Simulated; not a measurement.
# RuHf, a composed functional: a self-consistent calculation at fixed positions

Program: an electronic-structure code (development build), plane waves with its own PAW datasets. The cell is a known structure type with other elements put in, at an estimated volume. It was generated, and needn't be a real material.

## Input

Lengths are in Å, energies in eV and positions fractional. Keys for the starting density, mixing and convergence are left out.

```yaml
crystal:
  lattice:
    - [3.239206, 0.0, 0.0]
    - [0.0, 3.239206, 0.0]
    - [0.0, 0.0, 3.239206]
  atoms:
    - { symbol: Ru, position: [0.5, 0.5, 0.5] }
    - { symbol: Hf, position: [0.0, 0.0, 0.0] }
kpoints:
  mp_grid: { grid: [6, 6, 6], shift: [0.5, 0.5, 0.5] }
magnetization:
  spin_polarized: false
scf:
  occupations: { method: fermi_dirac }
  lower_state_search: "off"
hamiltonian:
  pseudopotentials: { kind: paw }
  xc:
    exchange: { pbe: { weight: 1.0, kappa: 0.777, mu: 0.1752 } }
    correlation: lda
basis:
  ecutwfc: 420
```

## Result

- Free energy: -21639.2057 eV per cell, -10819.6029 eV per atom (its zero depends on the PAW datasets)
- Energy extrapolated to zero smearing: -21639.1914 eV per cell
- Valence electrons: 42
- k-points at the start of the run: 10
- Spin: not polarised

Electrons near each atom are the smooth valence density's integral over a sphere (radii in Å: Ru 1.40, Hf 1.40). The spheres may overlap, only waves up to 11 Å⁻¹ are summed, and the values aren't ionic charges.

| Atom | Electrons |
|---|---|
| Ru 1 | 15.33 |
| Hf 2 | 24.16 |

Long-wave Fourier components of the smooth valence density, as its integral over the cell times exp(-iG·r), in electrons:

| h k l | d, Å | Re | Im |
|---|---|---|---|
| 0 0 1 | 3.239 | 7.88 | 0.00 |
| 0 1 0 | 3.239 | 7.88 | 0.00 |
| 1 0 0 | 3.239 | 7.88 | 0.00 |
| 0 1 1 | 2.291 | 21.1 | 0.00 |
| 0 1 -1 | 2.291 | 21.1 | 0.00 |
| 1 0 1 | 2.291 | 21.1 | 0.00 |
| 1 0 -1 | 2.291 | 21.1 | 0.00 |
| 1 1 0 | 2.291 | 21.1 | 0.00 |
| 1 -1 0 | 2.291 | 21.1 | 0.00 |
| 1 1 1 | 1.870 | 6.12 | 0.00 |
| 1 1 -1 | 1.870 | 6.12 | 0.00 |
| 1 -1 1 | 1.870 | 6.12 | 0.00 |
| 1 -1 -1 | 1.870 | 6.12 | 0.00 |
| 0 0 2 | 1.620 | 12.7 | 0.00 |

This state isn't known to be the ground state.
